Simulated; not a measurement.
# Ir2O12Ba4Sr2, LDA: a self-consistent calculation at fixed positions

Program: an electronic-structure code (development build), plane waves with its own PAW datasets. The cell is a slab in vacuum. It was generated, and needn't be a real material.

## Input

Lengths are in Å, energies in eV and positions fractional. Keys for the starting density, mixing and convergence are left out.

```yaml
crystal:
  lattice:
    - [8.692129, 0.0, 0.0]
    - [0.007402, 6.120895, 0.0]
    - [0.0, 0.0, 22.28419633]
  atoms:
    - { symbol: Ir, position: [0.620433, 0.872976, 0.39714927] }
    - { symbol: Ir, position: [0.124511, 0.465074, 0.54461464] }
    - { symbol: O, position: [0.108343, 0.594426, 0.46982871] }
    - { symbol: O, position: [0.601824, 0.176168, 0.61721656] }
    - { symbol: O, position: [0.626212, 0.116602, 0.45860743] }
    - { symbol: O, position: [0.102867, 0.681637, 0.59498416] }
    - { symbol: O, position: [0.830819, 0.89632, 0.38704436] }
    - { symbol: O, position: [0.321151, 0.401829, 0.5369918] }
    - { symbol: O, position: [0.602736, 0.679862, 0.46098562] }
    - { symbol: O, position: [0.084286, 0.218835, 0.59698756] }
    - { symbol: O, position: [0.406297, 0.868396, 0.38278344] }
    - { symbol: O, position: [0.878997, 0.445471, 0.53331104] }
    - { symbol: O, position: [0.128964, 0.203039, 0.47379396] }
    - { symbol: O, position: [0.592969, 0.787626, 0.61586205] }
    - { symbol: Ba, position: [0.370787, 0.374174, 0.39513309] }
    - { symbol: Ba, position: [0.845099, 0.94717, 0.5301633] }
    - { symbol: Ba, position: [0.840168, 0.403517, 0.40654456] }
    - { symbol: Ba, position: [0.377251, 0.977274, 0.53464158] }
    - { symbol: Sr, position: [0.113536, 0.878839, 0.39482942] }
    - { symbol: Sr, position: [0.60247, 0.395978, 0.53292427] }
kpoints:
  mp_grid: { grid: [2, 3, 1], shift: [0.5, 0.0, 0.0] }
magnetization:
  spin_polarized: false
scf:
  occupations: { method: fermi_dirac }
hamiltonian:
  pseudopotentials: { kind: paw }
  xc: lda
basis:
  ecutwfc: 420
efield:
  axis: 3
  dipole_correction: true
```

## Result

- Free energy: -59990.0715 eV per cell, -2999.5036 eV per atom (its zero depends on the PAW datasets)
- Energy extrapolated to zero smearing: -59989.7142 eV per cell
- Valence electrons: 166
- k-points at the start of the run: 3
- Spin: not polarised

Electrons near each atom are the smooth valence density's integral over a sphere (radii in Å: Ir 1.40, O 0.95, Ba 1.40, Sr 1.40). The spheres may overlap, only waves up to 11 Å⁻¹ are summed, and the values aren't ionic charges.

| Atom | Electrons |
|---|---|
| Ir 1 | 16.71 |
| Ir 2 | 17.18 |
| O 3 | 5.66 |
| O 4 | 5.29 |
| O 5 | 5.60 |
| O 6 | 5.61 |
| O 7 | 5.66 |
| O 8 | 5.74 |
| O 9 | 5.64 |
| O 10 | 5.44 |
| O 11 | 5.61 |
| O 12 | 5.51 |
| O 13 | 5.50 |
| O 14 | 5.22 |
| Ba 15 | 7.30 |
| Ba 16 | 7.30 |
| Ba 17 | 7.34 |
| Ba 18 | 7.33 |
| Sr 19 | 8.09 |
| Sr 20 | 8.26 |

Long-wave Fourier components of the smooth valence density, as its integral over the cell times exp(-iG·r), in electrons:

| h k l | d, Å | Re | Im |
|---|---|---|---|
| 0 0 1 | 22.284 | -144 | -12.2 |
| 0 0 2 | 11.142 | 90.3 | 15.8 |
| 1 0 0 | 8.692 | -3.88 | 2.36 |
| 1 0 1 | 8.098 | 7.41 | 5.88 |
| 1 0 -1 | 8.098 | -5.12 | -7.13 |
| 0 0 3 | 7.428 | -28.1 | -7.97 |
| 1 0 2 | 6.853 | -6.40 | -14.9 |
| 1 0 -2 | 6.853 | 16.8 | 7.82 |
| 0 1 0 | 6.121 | -1.53 | 3.55 |
| 0 1 1 | 5.902 | 16.8 | -11.7 |
| 0 1 -1 | 5.902 | -6.71 | 10.9 |
| 1 0 3 | 5.647 | 4.02 | 21.1 |
| 1 0 -3 | 5.647 | -25.6 | -5.77 |
| 0 0 4 | 5.571 | -17.2 | -7.11 |

This state isn't known to be the ground state.
